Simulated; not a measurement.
# Nd2Au2, PBE: a self-consistent calculation at fixed positions

Program: an electronic-structure code (development build), plane waves with its own PAW datasets. The cell is strained, with displaced atoms. It was generated, and needn't be a real material.

## Input

Lengths are in Å, energies in eV and positions fractional. Keys for the starting density, mixing and convergence are left out.

```yaml
crystal:
  lattice:
    - [3.722719, -0.095778, -3.669924]
    - [-0.073889, 3.737896, 0.021888]
    - [3.794636, -0.052001, 3.741841]
  atoms:
    - { symbol: Nd, position: [0.977439, 0.575597, 0.477176] }
    - { symbol: Nd, position: [0.490334, 0.488492, 0.989607] }
    - { symbol: Au, position: [0.974235, 0.949767, 0.009952] }
    - { symbol: Au, position: [0.519736, 0.986383, 0.489761] }
kpoints:
  mp_grid: { grid: [4, 5, 4], shift: [0.5, 0.0, 0.5] }
magnetization:
  spin_polarized: false
scf:
  occupations: { method: fermi_dirac }
  lower_state_search: "off"
hamiltonian:
  pseudopotentials: { kind: paw }
  xc: pbe
basis:
  ecutwfc: 420
```

## Result

- Free energy: -40960.1926 eV per cell, -10240.0481 eV per atom (its zero depends on the PAW datasets)
- Energy extrapolated to zero smearing: -40959.5645 eV per cell
- Valence electrons: 66
- k-points at the start of the run: 40
- Spin: not polarised

Electrons near each atom are the smooth valence density's integral over a sphere (radii in Å: Nd 1.40, Au 1.40). The spheres may overlap, only waves up to 11 Å⁻¹ are summed, and the values aren't ionic charges.

| Atom | Electrons |
|---|---|
| Nd 1 | 11.55 |
| Nd 2 | 11.49 |
| Au 3 | 17.86 |
| Au 4 | 17.85 |

Long-wave Fourier components of the smooth valence density, as its integral over the cell times exp(-iG·r), in electrons:

| h k l | d, Å | Re | Im |
|---|---|---|---|
| 0 0 1 | 5.328 | 0.08 | -2.89 |
| 1 0 0 | 5.224 | -0.17 | 5.45 |
| 1 0 1 | 3.756 | 11.4 | -2.86 |
| 0 1 0 | 3.736 | 11.3 | 8.72 |
| 1 0 -1 | 3.705 | 10.5 | 0.54 |
| 1 -1 0 | 3.092 | 1.37 | -3.39 |
| 0 1 -1 | 3.087 | -2.12 | 0.20 |
| 0 1 1 | 3.031 | -0.55 | -1.87 |
| 1 1 0 | 2.988 | -1.01 | 8.81 |
| 1 -1 1 | 2.703 | 30.5 | 0.40 |
| 0 0 2 | 2.664 | 31.5 | 2.33 |
| 1 -1 -1 | 2.647 | 30.6 | -1.65 |
| 1 1 -1 | 2.615 | 29.0 | 2.09 |
| 2 0 0 | 2.612 | 30.0 | 2.90 |

This state isn't known to be the ground state.
